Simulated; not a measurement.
# Tl16O8, r2SCAN: a self-consistent calculation at fixed positions

Program: an electronic-structure code (development build), plane waves with its own PAW datasets. The cell is a slab in vacuum. It was generated, and needn't be a real material.

## Input

Lengths are in Å, energies in eV and positions fractional. Keys for the starting density, mixing and convergence are left out.

```yaml
crystal:
  lattice:
    - [3.484004, 0.0, 0.0]
    - [1.863839, 3.012305, 0.0]
    - [0.0, 0.0, 61.999289]
  atoms:
    - { symbol: Tl, position: [0.941904, 0.003368, 0.176519] }
    - { symbol: Tl, position: [0.388503, 0.862582, 0.37733] }
    - { symbol: Tl, position: [0.865916, 0.674843, 0.581001] }
    - { symbol: Tl, position: [0.395534, 0.435097, 0.780287] }
    - { symbol: Tl, position: [0.591599, 0.718324, 0.026662] }
    - { symbol: Tl, position: [0.202304, 0.420345, 0.229082] }
    - { symbol: Tl, position: [0.665781, 0.201671, 0.427869] }
    - { symbol: Tl, position: [0.203078, 0.938291, 0.630366] }
    - { symbol: Tl, position: [0.971585, 0.105098, 0.071055] }
    - { symbol: Tl, position: [0.372851, 0.824507, 0.278836] }
    - { symbol: Tl, position: [0.026481, 0.564082, 0.479318] }
    - { symbol: Tl, position: [0.556752, 0.305979, 0.678083] }
    - { symbol: Tl, position: [0.577802, 0.785365, 0.130143] }
    - { symbol: Tl, position: [0.05531, 0.543453, 0.326992] }
    - { symbol: Tl, position: [0.581882, 0.22911, 0.528961] }
    - { symbol: Tl, position: [0.165985, 0.96543, 0.732676] }
    - { symbol: O, position: [0.318007, 0.282454, 0.051484] }
    - { symbol: O, position: [0.796332, 0.1299, 0.251124] }
    - { symbol: O, position: [0.396296, 0.902377, 0.456049] }
    - { symbol: O, position: [0.810257, 0.6468, 0.65609] }
    - { symbol: O, position: [0.24661, 0.394984, 0.149877] }
    - { symbol: O, position: [0.751912, 0.198046, 0.353479] }
    - { symbol: O, position: [0.230367, 0.964221, 0.555115] }
    - { symbol: O, position: [0.795029, 0.612726, 0.759122] }
kpoints:
  mp_grid: { grid: [6, 6, 1], shift: [0.0, 0.0, 0.0] }
magnetization:
  spin_polarized: false
scf:
  occupations: { method: fermi_dirac }
  lower_state_search: "off"
hamiltonian:
  pseudopotentials: { kind: paw }
  xc: r2scan
basis:
  ecutwfc: 500
```

## Result

- Free energy: -187878.5022 eV per cell, -7828.2709 eV per atom (its zero depends on the PAW datasets)
- Energy extrapolated to zero smearing: -187878.4657 eV per cell
- Valence electrons: 256
- k-points at the start of the run: 20
- Spin: not polarised

Electrons near each atom are the smooth valence density's integral over a sphere (radii in Å: Tl 1.40, O 0.95). The spheres may overlap, only waves up to 11 Å⁻¹ are summed, and the values aren't ionic charges.

| Atom | Electrons |
|---|---|
| Tl 1 | 11.22 |
| Tl 2 | 11.24 |
| Tl 3 | 11.20 |
| Tl 4 | 11.32 |
| Tl 5 | 11.27 |
| Tl 6 | 11.28 |
| Tl 7 | 11.19 |
| Tl 8 | 11.24 |
| Tl 9 | 11.44 |
| Tl 10 | 11.22 |
| Tl 11 | 11.25 |
| Tl 12 | 11.28 |
| Tl 13 | 11.33 |
| Tl 14 | 11.21 |
| Tl 15 | 11.21 |
| Tl 16 | 11.22 |
| O 17 | 5.69 |
| O 18 | 5.58 |
| O 19 | 5.55 |
| O 20 | 5.60 |
| O 21 | 5.62 |
| O 22 | 5.55 |
| O 23 | 5.53 |
| O 24 | 5.62 |

Long-wave Fourier components of the smooth valence density, as its integral over the cell times exp(-iG·r), in electrons:

| h k l | d, Å | Re | Im |
|---|---|---|---|
| 0 0 1 | 61.999 | -47.8 | -33.1 |
| 0 0 2 | 31.000 | -17.2 | -44.8 |
| 0 0 3 | 20.666 | 9.40 | -32.0 |
| 0 0 4 | 15.500 | 14.3 | -13.3 |
| 0 0 5 | 12.400 | 4.10 | -1.24 |
| 0 0 6 | 10.333 | -6.85 | -3.90 |
| 0 0 7 | 8.857 | -10.8 | -21.5 |
| 0 0 8 | 7.750 | 4.16 | -28.7 |
| 0 0 9 | 6.889 | 11.2 | -18.5 |
| 0 0 10 | 6.200 | -49.6 | 11.8 |
| 0 0 11 | 5.636 | -7.75 | 1.46 |
| 0 0 12 | 5.167 | 0.35 | 5.66 |
| 0 0 13 | 4.769 | 3.17 | 3.82 |
| 0 0 14 | 4.428 | 4.36 | -2.88 |

This state isn't known to be the ground state.
